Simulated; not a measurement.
# Rb2Fe4S6, a composed functional: a self-consistent calculation at fixed positions

Program: an electronic-structure code (development build), plane waves with its own PAW datasets. The cell is a known structure type with other elements put in, then strained and with its atoms displaced. It was generated, and needn't be a real material.

## Input

Lengths are in Å, energies in eV and positions fractional. Keys for the starting density, mixing and convergence are left out.

```yaml
crystal:
  lattice:
    - [4.572273, 5.970528, -0.010586]
    - [4.467084, -5.884077, 0.29719]
    - [-0.16505, 0.145669, -5.593484]
  atoms:
    - { symbol: Rb, position: [0.670976, 0.330542, 0.750651] }
    - { symbol: Rb, position: [0.334861, 0.672227, 0.266129] }
    - { symbol: Fe, position: [0.870072, 0.853728, 0.998743] }
    - { symbol: Fe, position: [0.149459, 0.136301, 0.502441] }
    - { symbol: Fe, position: [0.139997, 0.135994, 0.000296] }
    - { symbol: Fe, position: [0.862715, 0.862231, 0.492794] }
    - { symbol: S, position: [0.12921, 0.883294, 0.739847] }
    - { symbol: S, position: [0.88923, 0.110072, 0.253486] }
    - { symbol: S, position: [0.635661, 0.85219, 0.764342] }
    - { symbol: S, position: [0.362844, 0.162955, 0.259851] }
    - { symbol: S, position: [0.833109, 0.621763, 0.255552] }
    - { symbol: S, position: [0.158762, 0.387027, 0.74942] }
kpoints:
  mp_grid: { grid: [3, 3, 3], shift: [0.5, 0.0, 0.0] }
magnetization:
  spin_polarized: false
scf:
  occupations: { method: fermi_dirac }
  lower_state_search: "off"
hamiltonian:
  pseudopotentials: { kind: paw }
  xc:
    exchange: { pbe: { weight: 1.0, kappa: 0.572, mu: 0.2571 } }
    correlation: pbe
basis:
  ecutwfc: 420
```

## Result

- Free energy: -29963.2027 eV per cell, -2496.9336 eV per atom (its zero depends on the PAW datasets)
- Energy extrapolated to zero smearing: -29963.0486 eV per cell
- Valence electrons: 118
- k-points at the start of the run: 14
- Spin: not polarised

Electrons near each atom are the smooth valence density's integral over a sphere (radii in Å: Rb 1.40, Fe 1.40, S 1.32). The spheres may overlap, only waves up to 11 Å⁻¹ are summed, and the values aren't ionic charges.

| Atom | Electrons |
|---|---|
| Rb 1 | 7.43 |
| Rb 2 | 7.43 |
| Fe 3 | 15.95 |
| Fe 4 | 16.11 |
| Fe 5 | 15.93 |
| Fe 6 | 16.02 |
| S 7 | 5.36 |
| S 8 | 5.40 |
| S 9 | 5.32 |
| S 10 | 5.46 |
| S 11 | 5.39 |
| S 12 | 5.26 |

Long-wave Fourier components of the smooth valence density, as its integral over the cell times exp(-iG·r), in electrons:

| h k l | d, Å | Re | Im |
|---|---|---|---|
| 1 0 0 | 7.251 | 37.0 | -1.53 |
| 0 1 0 | 7.107 | 37.0 | 0.86 |
| 1 -1 0 | 5.920 | 55.7 | -2.82 |
| 0 0 1 | 5.580 | -1.09 | -0.27 |
| 0 1 -1 | 4.571 | -4.83 | 0.52 |
| 1 1 0 | 4.513 | -5.65 | -0.09 |
| 1 0 -1 | 4.460 | 4.48 | 1.37 |
| 1 0 1 | 4.385 | -2.45 | 0.89 |
| 0 1 1 | 4.227 | 4.05 | -0.07 |
| 1 -1 1 | 4.172 | 2.28 | -2.06 |
| 1 -1 -1 | 3.957 | -1.83 | 1.57 |
| 2 -1 0 | 3.644 | 38.3 | -2.45 |
| 2 0 0 | 3.626 | -17.8 | 0.62 |
| 1 1 -1 | 3.620 | 0.31 | -0.17 |

This state isn't known to be the ground state.
